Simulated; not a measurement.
# Zr2Sn2Pt2, PBE: a self-consistent calculation at fixed positions

Program: an electronic-structure code (development build), plane waves with its own PAW datasets. The cell is disordered. It was generated, and needn't be a real material.

## Input

Lengths are in Å, energies in eV and positions fractional. Keys for the starting density, mixing and convergence are left out.

```yaml
crystal:
  lattice:
    - [5.397388, 0.205584, -0.530837]
    - [0.657553, 5.474169, 0.30142]
    - [-1.394139, 1.244681, 4.878688]
  atoms:
    - { symbol: Zr, position: [0.837358, 0.373956, 0.289699] }
    - { symbol: Zr, position: [0.415075, 0.065879, 0.384494] }
    - { symbol: Sn, position: [0.88934, 0.019698, 0.929059] }
    - { symbol: Sn, position: [0.971462, 0.803612, 0.493168] }
    - { symbol: Pt, position: [0.432265, 0.412043, 0.727373] }
    - { symbol: Pt, position: [0.387815, 0.836265, 0.937722] }
kpoints:
  mp_grid: { grid: [4, 4, 4], shift: [0.5, 0.5, 0.0] }
magnetization:
  spin_polarized: false
scf:
  occupations: { method: fermi_dirac }
  lower_state_search: "off"
hamiltonian:
  pseudopotentials: { kind: paw }
  xc: pbe
basis:
  ecutwfc: 420
```

## Result

- Free energy: -45463.2537 eV per cell, -7577.2089 eV per atom (its zero depends on the PAW datasets)
- Energy extrapolated to zero smearing: -45463.1606 eV per cell
- Valence electrons: 88
- k-points at the start of the run: 32
- Spin: not polarised

Electrons near each atom are the smooth valence density's integral over a sphere (radii in Å: Zr 1.40, Sn 1.40, Pt 1.40). The spheres may overlap, only waves up to 11 Å⁻¹ are summed, and the values aren't ionic charges.

| Atom | Electrons |
|---|---|
| Zr 1 | 9.96 |
| Zr 2 | 9.98 |
| Sn 3 | 12.43 |
| Sn 4 | 12.54 |
| Pt 5 | 16.89 |
| Pt 6 | 16.98 |

Long-wave Fourier components of the smooth valence density, as the integral over the cell of the density times exp(-iG·r), in electrons:

| h k l | d, Å | Re | Im |
|---|---|---|---|
| 0 1 0 | 5.149 | 11.8 | 4.11 |
| 1 0 0 | 4.908 | -8.35 | -3.54 |
| 0 0 1 | 4.621 | 1.67 | 9.96 |
| 1 0 -1 | 4.355 | -17.3 | 11.1 |
| 0 1 1 | 4.202 | 5.87 | 0.81 |
| 1 1 0 | 4.141 | 14.1 | 4.83 |
| 1 -1 -1 | 3.462 | 1.53 | 3.14 |
| 1 1 -1 | 3.203 | 23.5 | -26.8 |
| 1 -1 0 | 3.160 | 0.87 | -5.43 |
| 0 1 -1 | 2.982 | 10.7 | 6.82 |
| 1 1 1 | 2.976 | -2.59 | -1.46 |
| 1 0 1 | 2.840 | 2.04 | -11.3 |
| 2 0 -1 | 2.657 | 0.12 | -0.46 |
| 0 2 1 | 2.655 | -3.72 | 5.70 |

This state isn't known to be the ground state.
